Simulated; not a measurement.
# Cu2O4H4, r2SCAN: a self-consistent calculation at fixed positions

Program: an electronic-structure code (development build), plane waves with its own PAW datasets. The cell is strained, with displaced atoms. It was generated, and needn't be a real material.

## Input

Lengths are in Å, energies in eV and positions fractional. Keys for the starting density, mixing and convergence are left out.

```yaml
crystal:
  lattice:
    - [2.907224, 0.003973, -0.001384]
    - [1.446471, -5.21641, -0.003488]
    - [0.002468, -0.002775, -5.184829]
  atoms:
    - { symbol: Cu, position: [0.183654, 0.639173, 0.746625] }
    - { symbol: Cu, position: [0.822976, 0.370738, 0.250946] }
    - { symbol: O, position: [0.550152, 0.886942, 0.743829] }
    - { symbol: O, position: [0.442834, 0.110916, 0.248116] }
    - { symbol: O, position: [0.810425, 0.394991, 0.808795] }
    - { symbol: O, position: [0.214736, 0.601427, 0.302875] }
    - { symbol: H, position: [0.472936, 0.992329, 0.581151] }
    - { symbol: H, position: [0.487137, 0.999056, 0.101571] }
    - { symbol: H, position: [0.892973, 0.19508, 0.800124] }
    - { symbol: H, position: [0.097999, 0.807041, 0.310577] }
kpoints:
  mp_grid: { grid: [6, 4, 4], shift: [0.5, 0.0, 0.5] }
magnetization:
  spin_polarized: false
scf:
  occupations: { method: methfessel_paxton, width: 0.0225 }
  lower_state_search: "off"
hamiltonian:
  pseudopotentials: { kind: paw }
  xc: r2scan
basis:
  ecutwfc: 500
```

## Result

- Free energy: -15597.7562 eV per cell, -1559.7756 eV per atom (its zero depends on the PAW datasets)
- Energy extrapolated to zero smearing: -15597.7562 eV per cell
- Valence electrons: 66
- k-points at the start of the run: 48
- Spin: not polarised

Electrons near each atom are the smooth valence density's integral over a sphere (radii in Å: Cu 1.40, O 0.95, H 0.66). The spheres may overlap, only waves up to 11 Å⁻¹ are summed, and the values aren't ionic charges.

| Atom | Electrons |
|---|---|
| Cu 1 | 19.03 |
| Cu 2 | 19.06 |
| O 3 | 5.85 |
| O 4 | 5.89 |
| O 5 | 5.80 |
| O 6 | 5.79 |
| H 7 | 0.96 |
| H 8 | 1.08 |
| H 9 | 0.87 |
| H 10 | 0.81 |

Long-wave Fourier components of the smooth valence density, as the integral over the cell of the density times exp(-iG·r), in electrons:

| h k l | d, Å | Re | Im |
|---|---|---|---|
| 0 1 0 | 5.218 | -21.1 | 0.68 |
| 0 0 1 | 5.185 | -0.51 | -0.13 |
| 0 1 1 | 3.680 | -23.1 | -2.16 |
| 0 1 -1 | 3.676 | 23.1 | -3.59 |
| 1 0 0 | 2.803 | 6.11 | -0.73 |
| 1 1 0 | 2.799 | 5.79 | -1.14 |
| 0 2 0 | 2.609 | 0.60 | 0.31 |
| 0 0 2 | 2.592 | -41.4 | 4.08 |
| 1 0 1 | 2.466 | 14.1 | 2.80 |
| 1 0 -1 | 2.465 | -13.8 | 2.77 |
| 1 1 1 | 2.464 | -14.3 | -1.71 |
| 1 1 -1 | 2.462 | 14.0 | -3.58 |
| 0 2 1 | 2.332 | 11.8 | 0.29 |
| 0 2 -1 | 2.330 | -11.7 | 4.10 |

This state isn't known to be the ground state.
